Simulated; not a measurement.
# Ni2S2Tl, LDA with spin-orbit coupling: a self-consistent calculation at fixed positions

Program: an electronic-structure code (development build), plane waves with its own PAW datasets. The cell matches entry 1538745 of the Crystallography Open Database, at 0.975 times its volume per atom.

## Input

Lengths are in Å, energies in eV and positions fractional. Keys for the starting density, mixing and convergence are left out.

```yaml
crystal:
  lattice:
    - [0.0, 3.759792, 0.0]
    - [3.759792, 0.0, 0.0]
    - [1.879896, 1.879896, -6.330769]
  atoms:
    - { symbol: Ni, position: [0.75, 0.25, 0.5] }
    - { symbol: Ni, position: [0.25, 0.75, 0.5] }
    - { symbol: S, position: [0.36, 0.36, 0.28] }
    - { symbol: S, position: [0.64, 0.64, 0.72] }
    - { symbol: Tl, position: [0.0, 0.0, 0.0] }
kpoints:
  mp_grid: { grid: [5, 5, 3], shift: [0.5, 0.5, 0.5] }
magnetization:
  noncollinear: true
  spin_orbit: true
scf:
  occupations: { method: fermi_dirac }
hamiltonian:
  pseudopotentials: { kind: paw_fr }
  xc: lda
basis:
  ecutwfc: 420
```

## Result

- Free energy: -24468.4492 eV per cell, -4893.6898 eV per atom (its zero depends on the PAW datasets)
- Energy extrapolated to zero smearing: -24468.3430 eV per cell
- Valence electrons: 61
- k-points at the start of the run: 24
- Spin: spinor wavefunctions, with every site's spin moment under 0.01 μB

Electrons near each atom are the smooth valence density's integral over a sphere (radii in Å: Ni 1.38, S 1.32, Tl 1.40). The spheres may overlap, only waves up to 11 Å⁻¹ are summed, and the values aren't ionic charges.

| Atom | Electrons |
|---|---|
| Ni 1 | 17.83 |
| Ni 2 | 17.83 |
| S 3 | 5.33 |
| S 4 | 5.33 |
| Tl 5 | 11.23 |

Long-wave Fourier components of the smooth valence density, as its integral over the cell times exp(-iG·r), in electrons:

| h k l | d, Å | Re | Im |
|---|---|---|---|
| 0 0 1 | 6.331 | -24.3 | 0.00 |
| 0 1 0 | 3.604 | 3.91 | 0.00 |
| 0 1 1 | 3.604 | 3.91 | 0.00 |
| 1 0 0 | 3.604 | 3.91 | 0.00 |
| 1 0 1 | 3.604 | 3.91 | 0.00 |
| 0 0 2 | 3.165 | 29.9 | 0.00 |
| 0 1 2 | 2.807 | 10.3 | 0.00 |
| 0 1 -1 | 2.807 | 10.3 | 0.00 |
| 1 0 2 | 2.807 | 10.3 | 0.00 |
| 1 0 -1 | 2.807 | 10.3 | 0.00 |
| 1 1 1 | 2.659 | -15.5 | 0.00 |
| 1 -1 0 | 2.659 | -15.5 | 0.00 |
| 1 1 0 | 2.451 | 29.1 | 0.00 |
| 1 1 2 | 2.451 | 29.1 | 0.00 |

This state isn't known to be the ground state.
